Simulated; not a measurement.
# La2Cu2O2P2, r2SCAN: a self-consistent calculation at fixed positions

Program: an electronic-structure code (development build), plane waves with its own PAW datasets. The cell is a known structure type with other elements put in, at an estimated volume. It was generated, and needn't be a real material.

## Input

Lengths are in Å, energies in eV and positions fractional. Keys for the starting density, mixing and convergence are left out.

```yaml
crystal:
  lattice:
    - [4.111259, 0.0, 0.0]
    - [0.0, 4.111259, 0.0]
    - [0.0, 0.0, 8.230445]
  atoms:
    - { symbol: La, position: [0.25, 0.25, 0.1531] }
    - { symbol: La, position: [0.75, 0.75, 0.8469] }
    - { symbol: Cu, position: [0.75, 0.25, 0.5] }
    - { symbol: Cu, position: [0.25, 0.75, 0.5] }
    - { symbol: O, position: [0.75, 0.25, 0.0] }
    - { symbol: O, position: [0.25, 0.75, 0.0] }
    - { symbol: P, position: [0.25, 0.25, 0.626] }
    - { symbol: P, position: [0.75, 0.75, 0.374] }
kpoints:
  mp_grid: { grid: [5, 5, 3], shift: [0.0, 0.0, 0.0] }
magnetization:
  spin_polarized: false
scf:
  occupations: { method: fermi_dirac }
  lower_state_search: "off"
hamiltonian:
  pseudopotentials: { kind: paw }
  xc: r2scan
basis:
  ecutwfc: 500
```

## Result

- Free energy: -28457.6085 eV per cell, -3557.2011 eV per atom (its zero depends on the PAW datasets)
- Energy extrapolated to zero smearing: -28457.5526 eV per cell
- Valence electrons: 82
- k-points at the start of the run: 12
- Spin: not polarised

Electrons near each atom are the smooth valence density's integral over a sphere (radii in Å: La 1.40, Cu 1.40, O 0.95, P 1.39). The spheres may overlap, only waves up to 11 Å⁻¹ are summed, and the values aren't ionic charges.

| Atom | Electrons |
|---|---|
| La 1 | 8.20 |
| La 2 | 8.20 |
| Cu 3 | 18.89 |
| Cu 4 | 18.89 |
| O 5 | 5.73 |
| O 6 | 5.73 |
| P 7 | 4.65 |
| P 8 | 4.65 |

Long-wave Fourier components of the smooth valence density, as its integral over the cell times exp(-iG·r), in electrons:

| h k l | d, Å | Re | Im |
|---|---|---|---|
| 0 0 1 | 8.230 | -20.2 | 0.00 |
| 0 0 2 | 4.115 | 38.9 | 0.00 |
| 0 1 1 | 3.678 | -5.11 | 0.00 |
| 0 1 -1 | 3.678 | 5.11 | 0.00 |
| 1 0 1 | 3.678 | -5.11 | 0.00 |
| 1 0 -1 | 3.678 | 5.11 | 0.00 |
| 0 1 2 | 2.909 | -10.5 | 0.00 |
| 0 1 -2 | 2.909 | 10.5 | 0.00 |
| 1 0 2 | 2.909 | -10.5 | 0.00 |
| 1 0 -2 | 2.909 | 10.5 | 0.00 |
| 1 1 0 | 2.907 | 26.8 | 0.00 |
| 1 -1 0 | 2.907 | -26.8 | 0.00 |
| 0 0 3 | 2.744 | -23.7 | 0.00 |
| 1 1 1 | 2.741 | -21.2 | 0.00 |

This state isn't known to be the ground state.
